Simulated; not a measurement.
# PdCl2, B3LYP: a self-consistent calculation at fixed positions

Program: an electronic-structure code (development build), plane waves with its own PAW datasets. The cell is a known structure type with other elements put in, then strained and with its atoms displaced. It was generated, and needn't be a real material.

## Input

Lengths are in Å, energies in eV and positions fractional. Keys for the starting density, mixing and convergence are left out.

```yaml
crystal:
  lattice:
    - [3.718358, -0.076269, -0.006732]
    - [-1.92523, 3.294911, 0.045291]
    - [-0.010908, 0.078445, 5.950679]
  atoms:
    - { symbol: Pd, position: [0.003779, 0.992945, 0.003363] }
    - { symbol: Cl, position: [0.327699, 0.669361, 0.249561] }
    - { symbol: Cl, position: [0.675393, 0.34283, 0.762318] }
kpoints:
  mp_grid: { grid: [4, 4, 2], shift: [0, 0, 0] }
magnetization:
  spin_polarized: false
scf:
  occupations: { method: fermi_dirac }
hamiltonian:
  pseudopotentials: { kind: paw }
  xc: b3lyp
basis:
  ecutwfc: 420
```

## Result

The hybrid ran on the mesh above. Its free energy and density were then corrected to a 6×6×3 mesh, by adding the change that a BLYP run showed between the two meshes.

- Free energy: -9155.6404 eV per cell, -3051.8801 eV per atom (its zero depends on the PAW datasets)
- Valence electrons: 32
- k-points at the start of the run: 20
- Spin: not polarised

Electrons near each atom are the smooth valence density's integral over a sphere (radii in Å: Pd 1.40, Cl 1.28). The spheres may overlap, only waves up to 11 Å⁻¹ are summed, and the values aren't ionic charges.

| Atom | Electrons |
|---|---|
| Pd 1 | 16.93 |
| Cl 2 | 6.14 |
| Cl 3 | 6.15 |

Long-wave Fourier components of the smooth valence density, as its integral over the cell times exp(-iG·r), in electrons:

| h k l | d, Å | Re | Im |
|---|---|---|---|
| 0 0 1 | 5.949 | 16.3 | -0.36 |
| 1 -1 0 | 3.285 | 8.26 | -0.95 |
| 0 1 0 | 3.254 | 8.28 | 0.68 |
| 1 0 0 | 3.172 | 8.60 | -0.26 |
| 0 0 2 | 2.975 | 4.72 | 0.02 |
| 1 -1 -1 | 2.895 | 5.47 | -0.92 |
| 0 1 1 | 2.886 | 16.5 | -0.15 |
| 1 -1 1 | 2.857 | 16.5 | -1.04 |
| 0 1 -1 | 2.824 | 5.43 | 0.74 |
| 1 0 1 | 2.811 | 5.28 | -0.23 |
| 1 0 -1 | 2.787 | 16.5 | 0.12 |
| 0 1 2 | 2.224 | 10.7 | -0.23 |
| 1 -1 -2 | 2.222 | 10.3 | -0.06 |
| 1 -1 2 | 2.188 | 10.6 | -1.04 |

This state isn't known to be the ground state.
